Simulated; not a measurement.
# SbTm, r2SCAN +U: a self-consistent calculation at fixed positions

Program: an electronic-structure code (development build), plane waves with its own PAW datasets. The cell is a known structure type with other elements put in, at an estimated volume. It was generated, and needn't be a real material.

## Input

Lengths are in Å, energies in eV and positions fractional. Keys for the starting density, mixing and convergence are left out.

```yaml
crystal:
  lattice:
    - [0.0, 3.084543, 3.084543]
    - [3.084543, 0.0, 3.084543]
    - [3.084543, 3.084543, 0.0]
  atoms:
    - { symbol: Sb, position: [0.5, 0.5, 0.5] }
    - { symbol: Tm, position: [0.0, 0.0, 0.0] }
kpoints:
  mp_grid: { grid: [5, 5, 5], shift: [0.0, 0.0, 0.0] }
magnetization:
  spin_polarized: false
scf:
  occupations: { method: fermi_dirac }
hamiltonian:
  pseudopotentials: { kind: paw }
  xc: r2scan
  hubbard: { projectors: atomic, sites: [{ species: Tm, l: f, u_eff: 2.8 }] }
basis:
  ecutwfc: 500
```

## Result

- Free energy: -19422.3564 eV per cell, -9711.1782 eV per atom (its zero depends on the PAW datasets)
- Energy extrapolated to zero smearing: -19422.2990 eV per cell
- Valence electrons: 38
- k-points at the start of the run: 63 (the crystal's symmetry wasn't imposed)
- Spin: not polarised

Electrons near each atom are the smooth valence density's integral over a sphere (radii in Å: Sb 1.40, Tm 1.40). The spheres may overlap, only waves up to 11 Å⁻¹ are summed, and the values aren't ionic charges.

| Atom | Electrons |
|---|---|
| Sb 1 | 13.34 |
| Tm 2 | 20.84 |

Eigenvalues of the Hubbard occupation matrices (for one spin):

- Tm 2 4f: 0.28 1.00 1.00 1.00 1.00 1.00 1.00

Long-wave Fourier components of the smooth valence density, as its integral over the cell times exp(-iG·r), in electrons:

| h k l | d, Å | Re | Im |
|---|---|---|---|
| 0 0 1 | 3.562 | 6.97 | 0.00 |
| 0 1 0 | 3.562 | 6.97 | 0.00 |
| 1 0 0 | 3.562 | 6.97 | 0.00 |
| 1 1 1 | 3.562 | 6.97 | 0.00 |
| 0 1 1 | 3.084 | 25.1 | 0.00 |
| 1 0 1 | 3.084 | 25.1 | 0.00 |
| 1 1 0 | 3.084 | 25.1 | 0.00 |
| 0 1 -1 | 2.181 | 19.0 | 0.00 |
| 1 0 -1 | 2.181 | 19.0 | 0.00 |
| 1 1 2 | 2.181 | 19.0 | 0.00 |
| 1 -1 0 | 2.181 | 19.0 | 0.00 |
| 1 2 1 | 2.181 | 19.0 | 0.00 |
| 2 1 1 | 2.181 | 19.0 | 0.00 |
| 0 1 2 | 1.860 | 5.54 | 0.00 |

This state isn't known to be the ground state.
